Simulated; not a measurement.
# O2Cs2Cu2, PBE: a self-consistent calculation at fixed positions

Program: an electronic-structure code (development build), plane waves with its own PAW datasets. The cell is a slab in vacuum. It was generated, and needn't be a real material.

## Input

Lengths are in Å, energies in eV and positions fractional. Keys for the starting density, mixing and convergence are left out.

```yaml
crystal:
  lattice:
    - [5.274935, 0.0, 0.0]
    - [0.220971, -6.124032, 0.0]
    - [0.0, 0.0, 16.303485]
  atoms:
    - { symbol: O, position: [0.743502, 0.855396, 0.060771] }
    - { symbol: O, position: [0.256823, 0.713301, 0.309709] }
    - { symbol: Cs, position: [0.74389, 0.013775, 0.235587] }
    - { symbol: Cs, position: [0.260378, 0.543299, 0.120691] }
    - { symbol: Cu, position: [0.003368, 0.034866, 0.028514] }
    - { symbol: Cu, position: [0.492796, 0.04522, 0.024431] }
kpoints:
  mp_grid: { grid: [4, 3, 1], shift: [0.0, 0.0, 0.0] }
magnetization:
  spin_polarized: false
scf:
  occupations: { method: fermi_dirac }
  lower_state_search: "off"
hamiltonian:
  pseudopotentials: { kind: paw }
  xc: pbe
basis:
  ecutwfc: 420
```

## Result

- Free energy: -25721.6171 eV per cell, -4286.9362 eV per atom (its zero depends on the PAW datasets)
- Energy extrapolated to zero smearing: -25721.4382 eV per cell
- Valence electrons: 68
- k-points at the start of the run: 7
- Spin: not polarised

Electrons near each atom are the smooth valence density's integral over a sphere (radii in Å: O 0.95, Cs 1.40, Cu 1.40). The spheres may overlap, only waves up to 11 Å⁻¹ are summed, and the values aren't ionic charges.

| Atom | Electrons |
|---|---|
| O 1 | 5.57 |
| O 2 | 5.27 |
| Cs 3 | 6.68 |
| Cs 4 | 6.68 |
| Cu 5 | 18.50 |
| Cu 6 | 18.57 |

Long-wave Fourier components of the smooth valence density, as its integral over the cell times exp(-iG·r), in electrons:

| h k l | d, Å | Re | Im |
|---|---|---|---|
| 0 0 1 | 16.303 | 47.3 | -28.4 |
| 0 0 2 | 8.152 | 27.5 | -20.6 |
| 0 1 0 | 6.124 | 36.6 | 2.79 |
| 0 1 1 | 5.733 | 39.5 | -13.1 |
| 0 1 -1 | 5.733 | 27.1 | 2.48 |
| 0 0 3 | 5.434 | 32.3 | -18.2 |
| 1 0 0 | 5.271 | -1.07 | -1.39 |
| 1 0 1 | 5.016 | -2.13 | 2.77 |
| 1 0 -1 | 5.016 | 1.21 | 2.04 |
| 0 1 2 | 4.896 | 26.5 | -18.0 |
| 0 1 -2 | 4.896 | 30.6 | 1.37 |
| 1 0 2 | 4.427 | 2.76 | 0.96 |
| 1 0 -2 | 4.427 | -2.87 | 1.82 |
| 0 0 4 | 4.076 | 25.7 | -29.5 |

This state isn't known to be the ground state.
